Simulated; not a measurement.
# CH2, PBE0: a self-consistent calculation at fixed positions

Program: an electronic-structure code (development build), plane waves with its own PAW datasets. The system is an isolated atom, molecule or cluster in a periodic box.

## Input

Lengths are in Å, energies in eV and positions fractional. Keys for the starting density, mixing and convergence are left out.

```yaml
crystal:
  lattice:
    - [9.951772, 0.0, 0.0]
    - [0.0, 9.087814, 0.0]
    - [0.0, 0.0, 8.944846]
  atoms:
    - { symbol: C, position: [0.529407455, 0.452808647, 0.52399298], spin: 2.0 }
    - { symbol: H, position: [0.577145029, 0.547191353, 0.47600702] }
    - { symbol: H, position: [0.422854971, 0.453130209, 0.508242463] }
kpoints:
  mp_grid: { grid: [1, 1, 1], shift: [0, 0, 0] }
magnetization:
  spin_polarized: true
scf:
  occupations: { method: fermi_dirac }
hamiltonian:
  pseudopotentials: { kind: paw }
  xc: pbe0
basis:
  ecutwfc: 420
```

## Result

- Free energy: -278.7809 eV per cell, -92.9270 eV per atom (its zero depends on the PAW datasets)
- Valence electrons: 6
- k-points at the start of the run: 1
- Spin: collinear
- Total spin moment of the cell: about 2.0 μB

Electrons near each atom are the smooth valence density's integral over a sphere (radii in Å: C 1.06, H 0.66). The spheres may overlap, only waves up to 11 Å⁻¹ are summed, and the values aren't ionic charges. The spin moments are the program's own, from other spheres that don't overlap.

| Atom | Electrons | Spin moment, μB |
|---|---|---|
| C 1 | 3.81 | 0.34 |
| H 2 | 0.88 | 0.01 |
| H 3 | 0.89 | 0.01 |

Long-wave Fourier components of the smooth valence density, as its integral over the cell times exp(-iG·r), in electrons:

| h k l | d, Å | Re | Im |
|---|---|---|---|
| 1 0 0 | 9.952 | -5.44 | 0.73 |
| 0 1 0 | 9.088 | -5.40 | -1.15 |
| 0 0 1 | 8.945 | -5.56 | 0.51 |
| 1 1 0 | 6.711 | 4.88 | 0.41 |
| 1 -1 0 | 6.711 | 4.92 | -1.72 |
| 1 0 1 | 6.653 | 5.02 | -1.14 |
| 1 0 -1 | 6.653 | 5.06 | -0.19 |
| 0 1 1 | 6.375 | 5.19 | 0.60 |
| 0 1 -1 | 6.375 | 4.83 | 1.51 |
| 1 1 1 | 5.368 | -4.67 | 0.07 |
| 1 1 -1 | 5.368 | -4.37 | -0.83 |
| 1 -1 1 | 5.368 | -4.40 | 1.98 |
| 1 -1 -1 | 5.368 | -4.76 | 1.19 |
| 2 0 0 | 4.976 | 4.04 | -1.19 |

This state isn't known to be the ground state.
